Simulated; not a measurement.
# PrO3Ba, PBE +U: a self-consistent calculation at fixed positions

Program: an electronic-structure code (development build), plane waves with its own PAW datasets. The cell is a known structure type with other elements put in, at an estimated volume. It was generated, and needn't be a real material.

## Input

Lengths are in Å, energies in eV and positions fractional. Keys for the starting density, mixing and convergence are left out.

```yaml
crystal:
  lattice:
    - [4.45056795, 0.0, 0.0]
    - [0.0, 4.45056795, 0.0]
    - [0.0, 0.0, 4.45056795]
  atoms:
    - { symbol: Pr, position: [0.0, 0.0, 0.0], spin: 1.0 }
    - { symbol: O, position: [0.5, 0.0, 0.0] }
    - { symbol: O, position: [0.0, 0.5, 0.0] }
    - { symbol: O, position: [0.0, 0.0, 0.5] }
    - { symbol: Ba, position: [0.5, 0.5, 0.5] }
kpoints:
  mp_grid: { grid: [4, 4, 4], shift: [0.0, 0.0, 0.0] }
magnetization:
  spin_polarized: true
scf:
  occupations: { method: fermi_dirac, width: 0.0112 }
hamiltonian:
  pseudopotentials: { kind: paw }
  xc: pbe
  hubbard:
    projectors: all-electron-ortho-atomic
    sites: [{ species: Pr, l: f, u_eff: 3.37 }]
basis:
  ecutwfc: 420
```

## Result

- Free energy: -14592.7142 eV per cell, -2918.5428 eV per atom (its zero depends on the PAW datasets)
- Energy extrapolated to zero smearing: -14592.7142 eV per cell
- Valence electrons: 41
- k-points at the start of the run: 10
- Spin: collinear
- Total spin moment of the cell: about 1.0 μB

Electrons near each atom are the smooth valence density's integral over a sphere (radii in Å: Pr 1.40, O 0.95, Ba 1.40). The spheres may overlap, only waves up to 11 Å⁻¹ are summed, and the values aren't ionic charges. The spin moments are the program's own, from other spheres that don't overlap.

| Atom | Electrons | Spin moment, μB |
|---|---|---|
| Pr 1 | 10.70 | 1.06 |
| O 2 | 5.65 | -0.05 |
| O 3 | 5.65 | -0.05 |
| O 4 | 5.65 | -0.05 |
| Ba 5 | 7.29 | 0.00 |

Eigenvalues of the Hubbard occupation matrices (spin up; spin down):

- Pr 1 4f: 0.03 0.03 0.03 0.15 0.15 0.15 1.00; 0.00 0.03 0.03 0.03 0.10 0.10 0.10

Long-wave Fourier components of the smooth valence density, as the integral over the cell of the density times exp(-iG·r), in electrons:

| h k l | d, Å | Re | Im |
|---|---|---|---|
| 0 0 1 | 4.451 | 8.08 | 0.00 |
| 0 1 0 | 4.451 | 8.08 | 0.00 |
| 1 0 0 | 4.451 | 8.08 | 0.00 |
| 0 1 1 | 3.147 | 4.93 | 0.00 |
| 0 1 -1 | 3.147 | 4.93 | 0.00 |
| 1 0 1 | 3.147 | 4.93 | 0.00 |
| 1 0 -1 | 3.147 | 4.93 | 0.00 |
| 1 1 0 | 3.147 | 4.93 | 0.00 |
| 1 -1 0 | 3.147 | 4.93 | 0.00 |
| 1 1 1 | 2.570 | -10.3 | 0.00 |
| 1 1 -1 | 2.570 | -10.3 | 0.00 |
| 1 -1 1 | 2.570 | -10.3 | 0.00 |
| 1 -1 -1 | 2.570 | -10.3 | 0.00 |
| 0 0 2 | 2.225 | 15.1 | 0.00 |

This state isn't known to be the ground state. An open f shell has many self-consistent states, and a run often ends in a higher one.
